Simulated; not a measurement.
# F6Rb2Co, BLYP: a self-consistent calculation at fixed positions

Program: an electronic-structure code (development build), plane waves with its own PAW datasets. The cell is strained, with displaced atoms. It was generated, and needn't be a real material.

## Input

Lengths are in Å, energies in eV and positions fractional. Keys for the starting density, mixing and convergence are left out.

```yaml
crystal:
  lattice:
    - [-0.030407, 4.242511, 4.149216]
    - [4.209801, -0.061657, 4.180467]
    - [4.194936, 4.258897, -0.046792]
  atoms:
    - { symbol: F, position: [0.803829, 0.201209, 0.202716] }
    - { symbol: F, position: [0.197664, 0.814605, 0.208892] }
    - { symbol: F, position: [0.165239, 0.809263, 0.820725] }
    - { symbol: F, position: [0.795678, 0.2023, 0.824254] }
    - { symbol: F, position: [0.205667, 0.185028, 0.81371] }
    - { symbol: F, position: [0.802943, 0.819679, 0.205527] }
    - { symbol: Rb, position: [0.257991, 0.277942, 0.220544] }
    - { symbol: Rb, position: [0.744804, 0.742799, 0.73949] }
    - { symbol: Co, position: [0.975381, 0.003197, 0.001094] }
kpoints:
  mp_grid: { grid: [4, 4, 4], shift: [0.0, 0.5, 0.5] }
magnetization:
  spin_polarized: false
scf:
  occupations: { method: fermi_dirac, width: 0.0498 }
  lower_state_search: "off"
hamiltonian:
  pseudopotentials: { kind: paw }
  xc: blyp
basis:
  ecutwfc: 420
```

## Result

- Free energy: -16558.4502 eV per cell, -1839.8278 eV per atom (its zero depends on the PAW datasets)
- Energy extrapolated to zero smearing: -16558.3880 eV per cell
- Valence electrons: 77
- k-points at the start of the run: 32
- Spin: not polarised

Electrons near each atom are the smooth valence density's integral over a sphere (radii in Å: F 0.96, Rb 1.40, Co 1.39). The spheres may overlap, only waves up to 11 Å⁻¹ are summed, and the values aren't ionic charges.

| Atom | Electrons |
|---|---|
| F 1 | 6.79 |
| F 2 | 6.72 |
| F 3 | 6.89 |
| F 4 | 6.94 |
| F 5 | 6.76 |
| F 6 | 7.00 |
| Rb 7 | 7.46 |
| Rb 8 | 7.46 |
| Co 9 | 22.77 |

Long-wave Fourier components of the smooth valence density, as its integral over the cell times exp(-iG·r), in electrons:

| h k l | d, Å | Re | Im |
|---|---|---|---|
| 0 1 0 | 4.924 | 27.2 | -0.68 |
| 0 0 1 | 4.901 | 28.9 | -1.15 |
| 1 0 0 | 4.876 | 27.1 | 2.61 |
| 1 1 1 | 4.830 | 27.9 | 0.60 |
| 1 0 1 | 4.281 | 17.4 | 0.70 |
| 0 1 1 | 4.217 | 17.7 | -2.96 |
| 1 1 0 | 4.188 | 18.0 | 3.48 |
| 0 1 -1 | 3.022 | 15.2 | -2.09 |
| 1 -1 0 | 3.021 | 14.9 | 0.80 |
| 1 1 2 | 2.988 | 14.1 | 3.93 |
| 1 0 -1 | 2.977 | 14.8 | 0.63 |
| 2 1 1 | 2.966 | 13.5 | 6.79 |
| 1 2 1 | 2.966 | 14.5 | 0.39 |
| 1 -1 1 | 2.593 | 11.8 | 2.24 |

This state isn't known to be the ground state.
